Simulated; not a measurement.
# CaMg2Bi2, PBE: a self-consistent calculation at fixed positions

Program: an electronic-structure code (development build), plane waves with its own PAW datasets. The cell matches entry 4326718 of the Crystallography Open Database, at 0.987 times its volume per atom.

## Input

Lengths are in Å, energies in eV and positions fractional. Keys for the starting density, mixing and convergence are left out.

```yaml
crystal:
  lattice:
    - [4.703364, 0.0, 0.0]
    - [-2.351682, 4.073235, 0.0]
    - [0.0, 0.0, 7.618422]
  atoms:
    - { symbol: Ca, position: [0.0, 0.0, 0.0] }
    - { symbol: Mg, position: [0.3333, 0.6667, 0.6301] }
    - { symbol: Mg, position: [0.6667, 0.3333, 0.3699] }
    - { symbol: Bi, position: [0.3333, 0.6667, 0.2413] }
    - { symbol: Bi, position: [0.6667, 0.3333, 0.7587] }
kpoints:
  mp_grid: { grid: [5, 5, 3], shift: [0.0, 0.0, 0.0] }
magnetization:
  spin_polarized: false
scf:
  occupations: { method: fermi_dirac }
  lower_state_search: "off"
hamiltonian:
  pseudopotentials: { kind: paw }
  xc: pbe
basis:
  ecutwfc: 420
```

## Result

- Free energy: -30460.2586 eV per cell, -6092.0517 eV per atom (its zero depends on the PAW datasets)
- Energy extrapolated to zero smearing: -30460.2572 eV per cell
- Valence electrons: 60
- k-points at the start of the run: 24
- Spin: not polarised

Electrons near each atom are the smooth valence density's integral over a sphere (radii in Å: Ca 1.40, Mg 1.40, Bi 1.40). The spheres may overlap, only waves up to 11 Å⁻¹ are summed, and the values aren't ionic charges.

| Atom | Electrons |
|---|---|
| Ca 1 | 8.39 |
| Mg 2 | 8.90 |
| Mg 3 | 8.90 |
| Bi 4 | 13.08 |
| Bi 5 | 13.08 |

Long-wave Fourier components of the smooth valence density, as its integral over the cell times exp(-iG·r), in electrons:

| h k l | d, Å | Re | Im |
|---|---|---|---|
| 0 0 1 | 7.618 | -2.36 | 0.00 |
| 0 1 0 | 4.073 | -11.5 | 0.00 |
| 1 0 0 | 4.073 | -11.5 | 0.00 |
| 1 -1 0 | 4.073 | -11.5 | 0.00 |
| 0 0 2 | 3.809 | -14.1 | 0.00 |
| 0 1 1 | 3.592 | 17.8 | 0.00 |
| 0 1 -1 | 3.592 | 4.27 | 0.00 |
| 1 0 1 | 3.592 | 4.27 | 0.00 |
| 1 0 -1 | 3.592 | 17.8 | 0.00 |
| 1 -1 1 | 3.592 | 17.8 | 0.00 |
| 1 -1 -1 | 3.592 | 4.28 | 0.00 |
| 0 1 2 | 2.782 | 26.0 | 0.00 |
| 0 1 -2 | 2.782 | -0.30 | 0.00 |
| 1 0 2 | 2.782 | -0.30 | 0.00 |

This state isn't known to be the ground state.
